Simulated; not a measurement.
# Ba4As4Bi2, a composed functional: a self-consistent calculation at fixed positions

Program: an electronic-structure code (development build), plane waves with its own PAW datasets. The cell is a known structure type with other elements put in, at an estimated volume. It was generated, and needn't be a real material.

## Input

Lengths are in Å, energies in eV and positions fractional. Keys for the starting density, mixing and convergence are left out.

```yaml
crystal:
  lattice:
    - [0.0, 0.0, 6.723959]
    - [6.886893, -3.535193, 3.36198]
    - [6.886893, 3.535193, -3.36198]
  atoms:
    - { symbol: Ba, position: [0.30525, 0.05533, 0.66583] }
    - { symbol: Ba, position: [0.69475, 0.94467, 0.33417] }
    - { symbol: Ba, position: [0.19475, 0.66583, 0.05533] }
    - { symbol: Ba, position: [0.80525, 0.33417, 0.94467] }
    - { symbol: As, position: [0.2974, 0.81087, 0.40567] }
    - { symbol: As, position: [0.7026, 0.18913, 0.59433] }
    - { symbol: As, position: [0.2026, 0.40567, 0.81087] }
    - { symbol: As, position: [0.7974, 0.59433, 0.18913] }
    - { symbol: Bi, position: [0.25, 0.5, 0.5] }
    - { symbol: Bi, position: [0.75, 0.5, 0.5] }
kpoints:
  mp_grid: { grid: [4, 3, 3], shift: [0.0, 0.0, 0.0] }
magnetization:
  spin_polarized: false
scf:
  occupations: { method: gaussian, width: 0.0959 }
  lower_state_search: "off"
hamiltonian:
  pseudopotentials: { kind: paw }
  xc: { exchange: r2scan, correlation: pbe }
basis:
  ecutwfc: 500
```

## Result

- Free energy: -68135.0965 eV per cell, -6813.5096 eV per atom (its zero depends on the PAW datasets)
- Energy extrapolated to zero smearing: -68135.0762 eV per cell
- Valence electrons: 130
- k-points at the start of the run: 14
- Spin: not polarised

Electrons near each atom are the smooth valence density's integral over a sphere (radii in Å: Ba 1.40, As 1.40, Bi 1.40). The spheres may overlap, only waves up to 11 Å⁻¹ are summed, and the values aren't ionic charges.

| Atom | Electrons |
|---|---|
| Ba 1 | 7.39 |
| Ba 2 | 7.39 |
| Ba 3 | 7.39 |
| Ba 4 | 7.39 |
| As 5 | 14.20 |
| As 6 | 14.20 |
| As 7 | 14.20 |
| As 8 | 14.20 |
| Bi 9 | 13.10 |
| Bi 10 | 13.10 |

Long-wave Fourier components of the smooth valence density, as its integral over the cell times exp(-iG·r), in electrons:

| h k l | d, Å | Re | Im |
|---|---|---|---|
| 0 1 1 | 6.887 | 31.9 | 0.00 |
| 0 0 1 | 6.290 | -31.2 | 0.00 |
| 0 1 0 | 6.290 | -31.2 | 0.00 |
| 1 0 -2 | 3.978 | -25.5 | 0.00 |
| 1 1 1 | 3.978 | -25.5 | 0.00 |
| 1 2 0 | 3.978 | 25.5 | 0.00 |
| 1 -1 -1 | 3.978 | 25.5 | 0.00 |
| 0 1 2 | 3.851 | -19.2 | 0.00 |
| 0 2 1 | 3.851 | -19.2 | 0.00 |
| 0 1 -1 | 3.535 | -32.4 | 0.00 |
| 0 2 2 | 3.443 | -38.2 | 0.00 |
| 2 1 -1 | 3.362 | 42.3 | 0.00 |
| 0 0 2 | 3.145 | 11.3 | 0.00 |
| 0 2 0 | 3.145 | 11.3 | 0.00 |

This state isn't known to be the ground state.
